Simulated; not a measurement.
# O8Zn2Au6, a composed functional: a self-consistent calculation at fixed positions

Program: an electronic-structure code (development build), plane waves with its own PAW datasets. The cell is a known structure type with other elements put in, then strained and with its atoms displaced. It was generated, and needn't be a real material.

## Input

Lengths are in Å, energies in eV and positions fractional. Keys for the starting density, mixing and convergence are left out.

```yaml
crystal:
  lattice:
    - [6.67457, -0.012017, 0.048343]
    - [-0.00946, 5.5457, -0.002055]
    - [0.059429, -0.002054, 5.254372]
  atoms:
    - { symbol: O, position: [0.270401, 0.812293, 0.314491] }
    - { symbol: O, position: [0.79287, 0.23219, 0.818646] }
    - { symbol: Zn, position: [0.989892, 0.204079, 0.026171] }
    - { symbol: Zn, position: [0.533271, 0.807696, 0.520726] }
    - { symbol: O, position: [0.725295, 0.642767, 0.434727] }
    - { symbol: O, position: [0.232279, 0.380898, 0.94295] }
    - { symbol: O, position: [0.530011, 0.13917, 0.390474] }
    - { symbol: O, position: [0.044855, 0.90811, 0.880276] }
    - { symbol: Au, position: [0.749063, 0.670438, 0.999288] }
    - { symbol: Au, position: [0.274683, 0.330181, 0.475457] }
    - { symbol: Au, position: [0.230954, 0.674293, 0.955125] }
    - { symbol: Au, position: [0.764532, 0.319514, 0.507592] }
    - { symbol: O, position: [0.939918, 0.208354, 0.354416] }
    - { symbol: O, position: [0.439043, 0.8469, 0.833367] }
    - { symbol: Au, position: [0.485571, 0.185427, 0.007218] }
    - { symbol: Au, position: [0.979608, 0.823196, 0.494888] }
kpoints:
  mp_grid: { grid: [3, 3, 4], shift: [0.5, 0.5, 0.5] }
magnetization:
  spin_polarized: false
scf:
  occupations: { method: fermi_dirac }
  lower_state_search: "off"
hamiltonian:
  pseudopotentials: { kind: paw }
  xc:
    exchange: { pbe: { weight: 1.0, kappa: 1.257, mu: 0.1666 } }
    correlation: pbe
basis:
  ecutwfc: 420
```

## Result

- Free energy: -89487.9896 eV per cell, -5592.9993 eV per atom (its zero depends on the PAW datasets)
- Energy extrapolated to zero smearing: -89487.8489 eV per cell
- Valence electrons: 186
- k-points at the start of the run: 18
- Spin: not polarised

Electrons near each atom are the smooth valence density's integral over a sphere (radii in Å: O 0.95, Zn 1.40, Au 1.40). The spheres may overlap, only waves up to 11 Å⁻¹ are summed, and the values aren't ionic charges.

| Atom | Electrons |
|---|---|
| O 1 | 5.57 |
| O 2 | 5.94 |
| Zn 3 | 13.08 |
| Zn 4 | 13.11 |
| O 5 | 5.96 |
| O 6 | 6.07 |
| O 7 | 5.75 |
| O 8 | 5.78 |
| Au 9 | 17.73 |
| Au 10 | 17.81 |
| Au 11 | 19.63 |
| Au 12 | 20.29 |
| O 13 | 6.32 |
| O 14 | 5.86 |
| Au 15 | 18.04 |
| Au 16 | 18.07 |

Long-wave Fourier components of the smooth valence density, as its integral over the cell times exp(-iG·r), in electrons:

| h k l | d, Å | Re | Im |
|---|---|---|---|
| 1 0 0 | 6.674 | 1.39 | 3.03 |
| 0 1 0 | 5.546 | -1.50 | -2.51 |
| 0 0 1 | 5.254 | -1.04 | 1.50 |
| 1 -1 0 | 4.273 | -3.89 | -6.00 |
| 1 1 0 | 4.258 | 2.41 | 5.24 |
| 1 0 1 | 4.166 | -3.03 | -13.4 |
| 1 0 -1 | 4.091 | -3.22 | -12.0 |
| 0 1 -1 | 3.815 | 6.10 | 5.31 |
| 0 1 1 | 3.813 | -9.12 | 4.36 |
| 2 0 0 | 3.337 | -10.2 | 9.53 |
| 1 -1 1 | 3.335 | -9.38 | -3.86 |
| 1 1 1 | 3.326 | -2.90 | 7.63 |
| 1 -1 -1 | 3.295 | -1.60 | 6.50 |
| 1 1 -1 | 3.290 | -0.47 | -3.76 |

This state isn't known to be the ground state.
